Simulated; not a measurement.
# NBiCa3, r2SCAN: a self-consistent calculation at fixed positions

Program: an electronic-structure code (development build), plane waves with its own PAW datasets. The cell is a known structure type with other elements put in, at an estimated volume, with no exact symmetry. It was generated, and needn't be a real material.

## Input

Lengths are in Å, energies in eV and positions fractional. Keys for the starting density, mixing and convergence are left out.

```yaml
crystal:
  lattice:
    - [4.92680479, 0.0721388, 0.11162623]
    - [0.0721388, 4.98179256, -0.05408279]
    - [0.11162623, -0.05408279, 5.1506396]
  atoms:
    - { symbol: "N", position: [0.544133, 0.528054, 0.473002] }
    - { symbol: Bi, position: [0.946843, 0.991265, 0.040565] }
    - { symbol: Ca, position: [0.051372, 0.515155, 0.500376] }
    - { symbol: Ca, position: [0.425605, 0.01826, 0.490768] }
    - { symbol: Ca, position: [0.501308, 0.494326, 0.964103] }
kpoints:
  mp_grid: { grid: [4, 4, 4], shift: [0.0, 0.5, 0.0] }
magnetization:
  spin_polarized: false
scf:
  occupations: { method: fermi_dirac }
  lower_state_search: "off"
hamiltonian:
  pseudopotentials: { kind: paw }
  xc: r2scan
basis:
  ecutwfc: 500
```

## Result

- Free energy: -18265.6708 eV per cell, -3653.1342 eV per atom (its zero depends on the PAW datasets)
- Energy extrapolated to zero smearing: -18265.6705 eV per cell
- Valence electrons: 50
- k-points at the start of the run: 32
- Spin: not polarised

Electrons near each atom are the smooth valence density's integral over a sphere (radii in Å: N 1.02, Bi 1.40, Ca 1.40). The spheres may overlap, only waves up to 11 Å⁻¹ are summed, and the values aren't ionic charges.

| Atom | Electrons |
|---|---|
| N 1 | 4.69 |
| Bi 2 | 12.98 |
| Ca 3 | 8.50 |
| Ca 4 | 8.46 |
| Ca 5 | 8.42 |

Long-wave Fourier components of the smooth valence density, as the integral over the cell of the density times exp(-iG·r), in electrons:

| h k l | d, Å | Re | Im |
|---|---|---|---|
| 0 0 1 | 5.146 | -1.05 | -2.51 |
| 0 1 0 | 4.979 | -0.56 | 1.06 |
| 1 0 0 | 4.922 | -0.64 | -0.69 |
| 1 0 1 | 3.639 | 6.89 | 4.21 |
| 0 1 -1 | 3.619 | 6.80 | 3.22 |
| 1 1 0 | 3.554 | 7.00 | 2.32 |
| 0 1 1 | 3.539 | 7.13 | -3.79 |
| 1 0 -1 | 3.480 | 5.05 | 9.28 |
| 1 -1 0 | 3.449 | 7.73 | -0.17 |
| 1 1 1 | 2.947 | 19.7 | 3.35 |
| 1 -1 1 | 2.929 | 19.3 | 2.97 |
| 1 1 -1 | 2.902 | 18.8 | 4.85 |
| 1 -1 -1 | 2.805 | 17.9 | 4.62 |
| 0 0 2 | 2.573 | 22.6 | 0.49 |

This state isn't known to be the ground state.
